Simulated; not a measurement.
# Cs2La2Hg2Se6, r2SCAN: a self-consistent calculation at fixed positions

Program: an electronic-structure code (development build), plane waves with its own PAW datasets. The cell is a known structure type with other elements put in, at an estimated volume. It was generated, and needn't be a real material.

## Input

Lengths are in Å, energies in eV and positions fractional. Keys for the starting density, mixing and convergence are left out.

```yaml
crystal:
  lattice:
    - [4.286985, 0.0, 0.0]
    - [2.143493, -7.925292, 0.0]
    - [0.0, 0.0, -11.12376]
  atoms:
    - { symbol: Cs, position: [0.74314, 0.51372, 0.75] }
    - { symbol: Cs, position: [0.25686, 0.48628, 0.25] }
    - { symbol: La, position: [0.0, 0.0, 0.0] }
    - { symbol: La, position: [0.0, 0.0, 0.5] }
    - { symbol: Hg, position: [0.45454, 0.09092, 0.75] }
    - { symbol: Hg, position: [0.54546, 0.90908, 0.25] }
    - { symbol: Se, position: [0.37724, 0.24552, 0.95436] }
    - { symbol: Se, position: [0.62276, 0.75448, 0.45436] }
    - { symbol: Se, position: [0.62276, 0.75448, 0.04564] }
    - { symbol: Se, position: [0.37724, 0.24552, 0.54564] }
    - { symbol: Se, position: [0.06078, 0.87844, 0.75] }
    - { symbol: Se, position: [0.93922, 0.12156, 0.25] }
kpoints:
  mp_grid: { grid: [4, 3, 2], shift: [0.0, 0.5, 0.5] }
magnetization:
  spin_polarized: false
scf:
  occupations: { method: fermi_dirac, width: 0.0555 }
  lower_state_search: "off"
hamiltonian:
  pseudopotentials: { kind: paw }
  xc: r2scan
basis:
  ecutwfc: 500
```

## Result

- Free energy: -84443.3646 eV per cell, -7036.9471 eV per atom (its zero depends on the PAW datasets)
- Energy extrapolated to zero smearing: -84443.3646 eV per cell
- Valence electrons: 176
- k-points at the start of the run: 7
- Spin: not polarised

Electrons near each atom are the smooth valence density's integral over a sphere (radii in Å: Cs 1.40, La 1.40, Hg 1.40, Se 1.40). The spheres may overlap, only waves up to 11 Å⁻¹ are summed, and the values aren't ionic charges.

| Atom | Electrons |
|---|---|
| Cs 1 | 6.70 |
| Cs 2 | 6.70 |
| La 3 | 8.20 |
| La 4 | 8.20 |
| Hg 5 | 18.69 |
| Hg 6 | 18.69 |
| Se 7 | 15.14 |
| Se 8 | 15.14 |
| Se 9 | 15.14 |
| Se 10 | 15.14 |
| Se 11 | 15.14 |
| Se 12 | 15.14 |

Long-wave Fourier components of the smooth valence density, as its integral over the cell times exp(-iG·r), in electrons:

| h k l | d, Å | Re | Im |
|---|---|---|---|
| 0 1 0 | 7.925 | 58.1 | 0.00 |
| 0 1 1 | 6.455 | 14.4 | 0.00 |
| 0 1 -1 | 6.455 | -14.4 | 0.00 |
| 0 0 2 | 5.562 | -11.7 | 0.00 |
| 0 1 2 | 4.553 | -21.1 | 0.00 |
| 0 1 -2 | 4.553 | -21.1 | 0.00 |
| 1 0 0 | 4.138 | -30.8 | 0.00 |
| 1 1 0 | 4.138 | -30.8 | 0.00 |
| 0 2 0 | 3.963 | -16.6 | 0.00 |
| 1 0 1 | 3.879 | 18.7 | 0.00 |
| 1 0 -1 | 3.879 | -18.7 | 0.00 |
| 1 1 1 | 3.879 | -18.7 | 0.00 |
| 1 1 -1 | 3.879 | 18.7 | 0.00 |
| 0 2 1 | 3.733 | 3.82 | 0.00 |

This state isn't known to be the ground state.
